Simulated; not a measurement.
# Tl2HgSiSe4, PBE: a self-consistent calculation at fixed positions

Program: an electronic-structure code (development build), plane waves with its own PAW datasets. The cell is a known structure type with other elements put in, then strained and with its atoms displaced. It was generated, and needn't be a real material.

## Input

Lengths are in Å, energies in eV and positions fractional. Keys for the starting density, mixing and convergence are left out.

```yaml
crystal:
  lattice:
    - [-3.878674, 3.851637, 3.344534]
    - [3.810986, -3.841295, 3.252984]
    - [3.905823, 3.868443, -3.3324]
  atoms:
    - { symbol: Tl, position: [0.457478, 0.992598, 0.482436] }
    - { symbol: Tl, position: [0.95155, 0.432367, 0.470942] }
    - { symbol: Hg, position: [0.500575, 0.497677, 0.008101] }
    - { symbol: Si, position: [0.985529, 0.983847, 0.992257] }
    - { symbol: Se, position: [0.459442, 0.427336, 0.419084] }
    - { symbol: Se, position: [0.549211, 0.940543, 0.993882] }
    - { symbol: Se, position: [0.03762, 0.059311, 0.554794] }
    - { symbol: Se, position: [0.878028, 0.527988, 0.970664] }
kpoints:
  mp_grid: { grid: [4, 4, 4], shift: [0.5, 0.5, 0.5] }
magnetization:
  spin_polarized: false
scf:
  occupations: { method: gaussian, width: 0.0339 }
  lower_state_search: "off"
hamiltonian:
  pseudopotentials: { kind: paw }
  xc: pbe
basis:
  ecutwfc: 420
```

## Result

- Free energy: -59213.2690 eV per cell, -7401.6586 eV per atom (its zero depends on the PAW datasets)
- Energy extrapolated to zero smearing: -59213.2680 eV per cell
- Valence electrons: 114
- k-points at the start of the run: 32
- Spin: not polarised

Electrons near each atom are the smooth valence density's integral over a sphere (radii in Å: Tl 1.40, Hg 1.40, Si 1.40, Se 1.40). The spheres may overlap, only waves up to 11 Å⁻¹ are summed, and the values aren't ionic charges.

| Atom | Electrons |
|---|---|
| Tl 1 | 11.22 |
| Tl 2 | 11.25 |
| Hg 3 | 18.63 |
| Si 4 | 2.77 |
| Se 5 | 14.82 |
| Se 6 | 14.89 |
| Se 7 | 14.83 |
| Se 8 | 15.02 |

Long-wave Fourier components of the smooth valence density, as its integral over the cell times exp(-iG·r), in electrons:

| h k l | d, Å | Re | Im |
|---|---|---|---|
| 0 0 1 | 5.477 | 1.31 | -2.76 |
| 1 -1 0 | 5.438 | 7.60 | -4.73 |
| 1 0 -1 | 5.066 | -16.1 | 6.97 |
| 1 0 0 | 5.023 | -17.5 | 7.64 |
| 0 1 -1 | 5.007 | -14.4 | 11.1 |
| 0 1 0 | 4.964 | -13.6 | -7.23 |
| 1 -1 1 | 3.860 | -6.18 | -2.55 |
| 1 -1 -1 | 3.858 | -5.58 | 0.77 |
| 1 1 -1 | 3.298 | -16.0 | 2.31 |
| 1 0 -2 | 3.086 | -9.74 | 18.9 |
| 2 -1 -1 | 3.076 | -6.86 | -31.0 |
| 0 1 -2 | 3.073 | -9.43 | 15.2 |
| 2 -1 0 | 3.067 | -4.89 | -19.5 |
| 1 0 1 | 3.057 | -16.7 | 25.7 |

This state isn't known to be the ground state.
